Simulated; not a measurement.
# PdMn3N, a composed functional: a self-consistent calculation at fixed positions

Program: an electronic-structure code (development build), plane waves with its own PAW datasets. The cell is strained, with displaced atoms. It was generated, and needn't be a real material.

## Input

Lengths are in Å, energies in eV and positions fractional. Keys for the starting density, mixing and convergence are left out.

```yaml
crystal:
  lattice:
    - [4.032989, 0.024251, 0.053912]
    - [0.024251, 3.985892, -0.05816]
    - [0.053912, -0.05816, 4.003636]
  atoms:
    - { symbol: Pd, position: [0.015717, 0.998019, 0.996118] }
    - { symbol: Mn, position: [0.986862, 0.486015, 0.507358] }
    - { symbol: Mn, position: [0.527574, 0.999145, 0.493929] }
    - { symbol: Mn, position: [0.489734, 0.454569, 0.983509] }
    - { symbol: "N", position: [0.502226, 0.510814, 0.519268] }
kpoints:
  mp_grid: { grid: [5, 5, 5], shift: [0.0, 0.0, 0.0] }
magnetization:
  spin_polarized: false
scf:
  occupations: { method: tetrahedron }
  lower_state_search: "off"
hamiltonian:
  pseudopotentials: { kind: paw }
  xc: { exchange: r2scan, correlation: pbesol }
basis:
  ecutwfc: 500
```

## Result

- Free energy: -19100.7351 eV per cell, -3820.1470 eV per atom (its zero depends on the PAW datasets)
- Valence electrons: 68
- k-points at the start of the run: 63
- Spin: not polarised

Electrons near each atom are the smooth valence density's integral over a sphere (radii in Å: Pd 1.40, Mn 1.40, N 1.02). The spheres may overlap, only waves up to 11 Å⁻¹ are summed, and the values aren't ionic charges.

| Atom | Electrons |
|---|---|
| Pd 1 | 17.29 |
| Mn 2 | 14.65 |
| Mn 3 | 14.70 |
| Mn 4 | 14.73 |
| N 5 | 5.09 |

Long-wave Fourier components of the smooth valence density, as its integral over the cell times exp(-iG·r), in electrons:

| h k l | d, Å | Re | Im |
|---|---|---|---|
| 1 0 0 | 4.032 | -1.84 | 0.99 |
| 0 0 1 | 4.001 | -1.97 | 2.18 |
| 0 1 0 | 3.984 | -1.40 | -3.95 |
| 1 0 1 | 2.879 | 4.36 | -4.76 |
| 0 1 -1 | 2.866 | 4.41 | -0.10 |
| 1 1 0 | 2.852 | 3.93 | 2.19 |
| 1 -1 0 | 2.816 | 4.07 | -1.42 |
| 1 0 -1 | 2.802 | 3.98 | -3.99 |
| 0 1 1 | 2.783 | 4.85 | -4.02 |
| 1 -1 1 | 2.347 | 32.3 | -3.27 |
| 1 1 -1 | 2.325 | 31.5 | 1.09 |
| 1 1 1 | 2.321 | 31.2 | 3.72 |
| 1 -1 -1 | 2.261 | 30.7 | -5.78 |
| 2 0 0 | 2.016 | 31.5 | -1.85 |

This state isn't known to be the ground state.
